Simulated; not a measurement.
# CaO3V2, BLYP with spin-orbit coupling: a self-consistent calculation at fixed positions

Program: an electronic-structure code (development build), plane waves with its own PAW datasets. The cell is a known structure type with other elements put in, at an estimated volume. It was generated, and needn't be a real material.

## Input

Lengths are in Å, energies in eV and positions fractional. Keys for the starting density, mixing and convergence are left out.

```yaml
crystal:
  lattice:
    - [3.200678, 0.0, 0.0]
    - [-1.600339, 2.771869, 0.0]
    - [0.0, 0.0, 8.17029]
  atoms:
    - { symbol: Ca, position: [0.0, 0.0, 0.5] }
    - { symbol: O, position: [0.33333, 0.66667, 0.665] }
    - { symbol: O, position: [0.66667, 0.33333, 0.335] }
    - { symbol: O, position: [0.0, 0.0, 0.0] }
    - { symbol: V, position: [0.33333, 0.66667, 0.1647], spin: 2, spin_axis: [0.0, 0.0, 1.0] }
    - { symbol: V, position: [0.66667, 0.33333, 0.8353], spin: -2, spin_axis: [0.0, 0.0, 1.0] }
kpoints:
  mp_grid: { grid: [6, 6, 3], shift: [0.0, 0.0, 0.0] }
magnetization:
  noncollinear: true
  spin_orbit: true
scf:
  occupations: { method: fermi_dirac, width: 0.0249 }
hamiltonian:
  pseudopotentials: { kind: paw_fr }
  xc: blyp
basis:
  ecutwfc: 420
```

## Result

- Free energy: -9373.6780 eV per cell, -1562.2797 eV per atom (its zero depends on the PAW datasets)
- Energy extrapolated to zero smearing: -9373.6780 eV per cell
- Valence electrons: 54
- k-points at the start of the run: 24
- Spin: spinor wavefunctions
- Total spin moment of the cell: about (0.0, 0.0, 0.0) μB

Electrons near each atom are the smooth valence density's integral over a sphere (radii in Å: Ca 1.40, O 0.95, V 1.40). The spheres may overlap, only waves up to 11 Å⁻¹ are summed, and the values aren't ionic charges. The spin moments are the program's own, under a smooth weight round each atom that overlaps its neighbours', so an atom can show some of a neighbour's spin and they needn't add up to the total.

| Atom | Electrons | Spin moment (x, y, z), μB |
|---|---|---|
| Ca 1 | 8.89 | 0.00, 0.00, 0.00 |
| O 2 | 5.70 | 0.00, 0.00, -0.14 |
| O 3 | 5.70 | 0.00, 0.00, 0.14 |
| O 4 | 5.65 | 0.00, 0.00, 0.00 |
| V 5 | 11.94 | 0.00, 0.00, 2.31 |
| V 6 | 11.94 | 0.00, 0.00, -2.31 |

Long-wave Fourier components of the smooth valence density, as its integral over the cell times exp(-iG·r), in electrons:

| h k l | d, Å | Re | Im |
|---|---|---|---|
| 0 0 1 | 8.170 | 3.16 | 0.00 |
| 0 0 2 | 4.085 | -2.34 | 0.00 |
| 0 1 0 | 2.772 | -2.65 | 0.00 |
| 1 0 0 | 2.772 | -2.65 | 0.00 |
| 1 -1 0 | 2.772 | -2.65 | 0.00 |
| 0 0 3 | 2.723 | -8.18 | 0.00 |
| 0 1 1 | 2.625 | 2.41 | 0.00 |
| 0 1 -1 | 2.625 | -7.93 | 0.00 |
| 1 0 1 | 2.625 | -7.93 | 0.00 |
| 1 0 -1 | 2.625 | 2.41 | 0.00 |
| 1 -1 1 | 2.625 | 2.41 | 0.00 |
| 1 -1 -1 | 2.625 | -7.93 | 0.00 |
| 0 1 2 | 2.294 | 28.7 | 0.00 |
| 0 1 -2 | 2.294 | -2.90 | 0.00 |

This state isn't known to be the ground state.
